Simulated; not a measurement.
# Cs2H6B6, r2SCAN: a self-consistent calculation at fixed positions

Program: an electronic-structure code (development build), plane waves with its own PAW datasets. The cell is strained, with displaced atoms. It was generated, and needn't be a real material.

## Input

Lengths are in Å, energies in eV and positions fractional. Keys for the starting density, mixing and convergence are left out.

```yaml
crystal:
  lattice:
    - [0.02401, 4.81241, 4.878387]
    - [4.764825, 0.070685, 4.831712]
    - [4.819347, 4.820259, 0.016162]
  atoms:
    - { symbol: Cs, position: [0.253177, 0.254982, 0.248268] }
    - { symbol: Cs, position: [0.744914, 0.750517, 0.748271] }
    - { symbol: H, position: [0.767479, 0.243841, 0.244424] }
    - { symbol: H, position: [0.242739, 0.770084, 0.239202] }
    - { symbol: H, position: [0.233542, 0.773732, 0.749221] }
    - { symbol: H, position: [0.7499, 0.263664, 0.750603] }
    - { symbol: H, position: [0.238079, 0.250015, 0.743863] }
    - { symbol: H, position: [0.752, 0.756364, 0.250841] }
    - { symbol: B, position: [0.869145, 0.130869, 0.137434] }
    - { symbol: B, position: [0.11988, 0.87532, 0.131346] }
    - { symbol: B, position: [0.119964, 0.884333, 0.876765] }
    - { symbol: B, position: [0.866475, 0.13734, 0.866295] }
    - { symbol: B, position: [0.120919, 0.126726, 0.874367] }
    - { symbol: B, position: [0.872127, 0.876264, 0.129465] }
kpoints:
  mp_grid: { grid: [3, 4, 3], shift: [0.0, 0.5, 0.5] }
magnetization:
  spin_polarized: false
scf:
  occupations: { method: methfessel_paxton, width: 0.1633 }
  lower_state_search: "off"
hamiltonian:
  pseudopotentials: { kind: paw }
  xc: r2scan
basis:
  ecutwfc: 500
```

## Result

- Free energy: -12411.1537 eV per cell, -886.5110 eV per atom (its zero depends on the PAW datasets)
- Energy extrapolated to zero smearing: -12411.1537 eV per cell
- Valence electrons: 42
- k-points at the start of the run: 18
- Spin: not polarised

Electrons near each atom are the smooth valence density's integral over a sphere (radii in Å: Cs 1.40, H 0.66, B 1.15). The spheres may overlap, only waves up to 11 Å⁻¹ are summed, and the values aren't ionic charges.

| Atom | Electrons |
|---|---|
| Cs 1 | 6.68 |
| Cs 2 | 6.68 |
| H 3 | 0.91 |
| H 4 | 0.86 |
| H 5 | 0.83 |
| H 6 | 0.85 |
| H 7 | 0.81 |
| H 8 | 0.81 |
| B 9 | 3.70 |
| B 10 | 3.80 |
| B 11 | 3.83 |
| B 12 | 3.61 |
| B 13 | 3.72 |
| B 14 | 3.64 |

Long-wave Fourier components of the smooth valence density, as its integral over the cell times exp(-iG·r), in electrons:

| h k l | d, Å | Re | Im |
|---|---|---|---|
| 1 1 1 | 5.588 | 11.1 | -0.17 |
| 0 0 1 | 5.563 | 10.2 | -0.16 |
| 1 0 0 | 5.550 | 10.4 | 0.34 |
| 0 1 0 | 5.479 | 10.3 | -0.35 |
| 1 1 0 | 4.847 | -0.33 | -0.19 |
| 1 0 1 | 4.780 | -0.55 | -0.19 |
| 0 1 1 | 4.779 | -0.42 | -0.25 |
| 2 1 1 | 3.426 | 9.37 | -0.18 |
| 1 0 -1 | 3.414 | 9.17 | 0.06 |
| 1 1 2 | 3.408 | 8.89 | 0.18 |
| 1 2 1 | 3.392 | 9.24 | -0.34 |
| 0 1 -1 | 3.381 | 8.88 | -0.06 |
| 1 -1 0 | 3.352 | 8.94 | 0.05 |
| 2 1 0 | 2.926 | 2.31 | -0.01 |

This state isn't known to be the ground state.
